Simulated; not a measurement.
# In12Co4, PBE: a self-consistent calculation at fixed positions

Program: an electronic-structure code (development build), plane waves with its own PAW datasets. The cell is disordered. It was generated, and needn't be a real material.

## Input

Lengths are in Å, energies in eV and positions fractional. Keys for the starting density, mixing and convergence are left out.

```yaml
crystal:
  lattice:
    - [6.304529, 0.372279, 0.341933]
    - [1.086596, 7.536045, -0.024651]
    - [-1.042694, -0.606653, 7.117872]
  atoms:
    - { symbol: In, position: [0.702944, 0.365026, 0.513497] }
    - { symbol: In, position: [0.580076, 0.16586, 0.785169] }
    - { symbol: In, position: [0.422689, 0.415354, 0.169199] }
    - { symbol: In, position: [0.958129, 0.017346, 0.415559] }
    - { symbol: Co, position: [0.710238, 0.651738, 0.315626] }
    - { symbol: Co, position: [0.162925, 0.268953, 0.888742] }
    - { symbol: Co, position: [0.007079, 0.581374, 0.069708] }
    - { symbol: Co, position: [0.125385, 0.658108, 0.416259] }
    - { symbol: In, position: [0.490921, 0.832333, 0.611515] }
    - { symbol: In, position: [0.63129, 0.52693, 0.880816] }
    - { symbol: In, position: [0.160785, 0.31839, 0.518389] }
    - { symbol: In, position: [0.310764, 0.800861, 0.157635] }
    - { symbol: In, position: [0.501537, 0.083627, 0.3389] }
    - { symbol: In, position: [0.689251, 0.879835, 0.021339] }
    - { symbol: In, position: [0.874076, 0.279429, 0.152103] }
    - { symbol: In, position: [0.194078, 0.680791, 0.787377] }
kpoints:
  mp_grid: { grid: [3, 3, 3], shift: [0.0, 0.0, 0.0] }
magnetization:
  spin_polarized: false
scf:
  occupations: { method: fermi_dirac }
  lower_state_search: "off"
hamiltonian:
  pseudopotentials: { kind: paw }
  xc: pbe
basis:
  ecutwfc: 420
```

## Result

- Free energy: -87670.5654 eV per cell, -5479.4103 eV per atom (its zero depends on the PAW datasets)
- Energy extrapolated to zero smearing: -87670.2768 eV per cell
- Valence electrons: 224
- k-points at the start of the run: 14
- Spin: not polarised

Electrons near each atom are the smooth valence density's integral over a sphere (radii in Å: In 1.40, Co 1.39). The spheres may overlap, only waves up to 11 Å⁻¹ are summed, and the values aren't ionic charges.

| Atom | Electrons |
|---|---|
| In 1 | 11.66 |
| In 2 | 11.57 |
| In 3 | 11.63 |
| In 4 | 11.54 |
| Co 5 | 16.42 |
| Co 6 | 16.26 |
| Co 7 | 16.57 |
| Co 8 | 16.44 |
| In 9 | 11.51 |
| In 10 | 11.66 |
| In 11 | 11.57 |
| In 12 | 11.62 |
| In 13 | 11.68 |
| In 14 | 11.55 |
| In 15 | 11.59 |
| In 16 | 11.54 |

Long-wave Fourier components of the smooth valence density, as its integral over the cell times exp(-iG·r), in electrons:

| h k l | d, Å | Re | Im |
|---|---|---|---|
| 0 1 0 | 7.429 | -29.8 | 6.36 |
| 0 0 1 | 7.157 | 2.33 | -25.5 |
| 1 0 0 | 6.178 | -1.54 | -0.65 |
| 0 1 -1 | 5.403 | -29.1 | -6.44 |
| 1 1 0 | 5.275 | -14.8 | 3.98 |
| 0 1 1 | 4.937 | 3.46 | 4.21 |
| 1 0 -1 | 4.864 | -10.6 | 10.5 |
| 1 1 -1 | 4.535 | -14.2 | 1.48 |
| 1 0 1 | 4.510 | 14.2 | -9.59 |
| 1 -1 0 | 4.357 | -21.6 | 5.50 |
| 1 1 1 | 4.006 | -12.8 | -0.79 |
| 1 -1 -1 | 3.723 | 12.5 | 5.13 |
| 1 -1 1 | 3.720 | -4.59 | 6.33 |
| 0 2 0 | 3.715 | -27.1 | -13.2 |

This state isn't known to be the ground state.
